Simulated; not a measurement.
# Br4Os, PBE0 with spin-orbit coupling: a self-consistent calculation at fixed positions

Program: an electronic-structure code (development build), plane waves with its own PAW datasets. The cell is a known structure type with other elements put in, at an estimated volume. It was generated, and needn't be a real material.

## Input

Lengths are in Å, energies in eV and positions fractional. Keys for the starting density, mixing and convergence are left out.

```yaml
crystal:
  lattice:
    - [4.20962, 4.420393, 0.0]
    - [4.20962, -4.420393, 0.0]
    - [0.0, 0.0, -3.78011]
  atoms:
    - { symbol: Br, position: [0.1894, 0.8106, 0.5] }
    - { symbol: Br, position: [0.8106, 0.1894, 0.5] }
    - { symbol: Os, position: [0.0, 0.0, 0.0] }
    - { symbol: Br, position: [0.2852, 0.2852, 0.0] }
    - { symbol: Br, position: [0.7148, 0.7148, 0.0] }
kpoints:
  mp_grid: { grid: [2, 2, 3], shift: [0, 0, 0] }
magnetization:
  noncollinear: true
  spin_orbit: true
scf:
  occupations: { method: gaussian, width: 0.0414 }
hamiltonian:
  pseudopotentials: { kind: paw_fr }
  xc: pbe0
basis:
  ecutwfc: 420
```

## Result

The hybrid ran on the mesh above. Its free energy and density were then corrected to a 3×3×5 mesh, by adding the change that a PBE run showed between the two meshes.

- Free energy: -22529.5918 eV per cell, -4505.9184 eV per atom (its zero depends on the PAW datasets)
- Valence electrons: 44
- k-points at the start of the run: 6
- Spin: spinor wavefunctions, with every site's spin moment under 0.01 μB

Electrons near each atom are the smooth valence density's integral over a sphere (radii in Å: Br 1.40, Os 1.40). The spheres may overlap, only waves up to 11 Å⁻¹ are summed, and the values aren't ionic charges.

| Atom | Electrons |
|---|---|
| Br 1 | 6.15 |
| Br 2 | 6.15 |
| Os 3 | 14.74 |
| Br 4 | 6.14 |
| Br 5 | 6.14 |

Long-wave Fourier components of the smooth valence density, as its integral over the cell times exp(-iG·r), in electrons:

| h k l | d, Å | Re | Im |
|---|---|---|---|
| 0 1 0 | 6.097 | 15.3 | 0.00 |
| 1 0 0 | 6.097 | 15.3 | 0.00 |
| 1 -1 0 | 4.420 | 14.6 | 0.00 |
| 1 1 0 | 4.210 | 12.1 | 0.00 |
| 0 0 1 | 3.780 | 10.8 | 0.00 |
| 0 1 1 | 3.213 | 5.84 | 0.00 |
| 0 1 -1 | 3.213 | 5.84 | 0.00 |
| 1 0 1 | 3.213 | 5.84 | 0.00 |
| 1 0 -1 | 3.213 | 5.84 | 0.00 |
| 0 2 0 | 3.048 | -0.30 | 0.00 |
| 2 0 0 | 3.048 | -0.30 | 0.00 |
| 1 -1 1 | 2.873 | 17.5 | 0.00 |
| 1 -1 -1 | 2.873 | 17.5 | 0.00 |
| 1 1 1 | 2.813 | -1.12 | 0.00 |

A later search on this cell and these settings reached a state 38 meV per atom lower, so the state above isn't the ground state.
